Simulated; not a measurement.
# Sb4Au2La2, HSE06: a self-consistent calculation at fixed positions

Program: an electronic-structure code (development build), plane waves with its own PAW datasets. The cell is a known structure type with other elements put in, at an estimated volume. It was generated, and needn't be a real material.

## Input

Lengths are in Å, energies in eV and positions fractional. Keys for the starting density, mixing and convergence are left out.

```yaml
crystal:
  lattice:
    - [4.3401, 0.0, 0.0]
    - [0.0, 4.3401, 0.0]
    - [0.0, 0.0, 10.663035]
  atoms:
    - { symbol: Sb, position: [0.75, 0.25, 0.0] }
    - { symbol: Sb, position: [0.25, 0.75, 0.0] }
    - { symbol: Au, position: [0.75, 0.25, 0.5] }
    - { symbol: Au, position: [0.25, 0.75, 0.5] }
    - { symbol: Sb, position: [0.25, 0.25, 0.67363] }
    - { symbol: Sb, position: [0.75, 0.75, 0.32637] }
    - { symbol: La, position: [0.25, 0.25, 0.23788] }
    - { symbol: La, position: [0.75, 0.75, 0.76212] }
kpoints:
  mp_grid: { grid: [3, 3, 1], shift: [0, 0, 0] }
magnetization:
  spin_polarized: false
scf:
  occupations: { method: methfessel_paxton, width: 0.0598 }
hamiltonian:
  pseudopotentials: { kind: paw }
  xc: hse06
basis:
  ecutwfc: 420
```

## Result

The hybrid ran on the mesh above. Its free energy and density were then corrected to a 4×4×2 mesh, by adding the change that a PBE run showed between the two meshes.

- Free energy: -64775.4777 eV per cell, -8096.9347 eV per atom (its zero depends on the PAW datasets)
- Valence electrons: 120
- k-points at the start of the run: 3
- Spin: not polarised

Electrons near each atom are the smooth valence density's integral over a sphere (radii in Å: Sb 1.40, Au 1.40, La 1.40). The spheres may overlap, only waves up to 11 Å⁻¹ are summed, and the values aren't ionic charges.

| Atom | Electrons |
|---|---|
| Sb 1 | 13.13 |
| Sb 2 | 13.13 |
| Au 3 | 17.88 |
| Au 4 | 17.88 |
| Sb 5 | 13.24 |
| Sb 6 | 13.24 |
| La 7 | 8.20 |
| La 8 | 8.20 |

Long-wave Fourier components of the smooth valence density, as its integral over the cell times exp(-iG·r), in electrons:

| h k l | d, Å | Re | Im |
|---|---|---|---|
| 0 0 1 | 10.663 | -19.6 | 0.00 |
| 0 0 2 | 5.332 | 27.7 | 0.00 |
| 0 1 1 | 4.020 | 7.53 | 0.00 |
| 0 1 -1 | 4.020 | -7.53 | 0.00 |
| 1 0 1 | 4.020 | 7.53 | 0.00 |
| 1 0 -1 | 4.020 | -7.53 | 0.00 |
| 0 0 3 | 3.554 | 11.0 | 0.00 |
| 0 1 2 | 3.366 | -17.3 | 0.00 |
| 0 1 -2 | 3.366 | 17.3 | 0.00 |
| 1 0 2 | 3.366 | -17.3 | 0.00 |
| 1 0 -2 | 3.366 | 17.3 | 0.00 |
| 1 1 0 | 3.069 | 15.9 | 0.00 |
| 1 -1 0 | 3.069 | -15.9 | 0.00 |
| 1 1 1 | 2.949 | 1.87 | 0.00 |

This state isn't known to be the ground state.
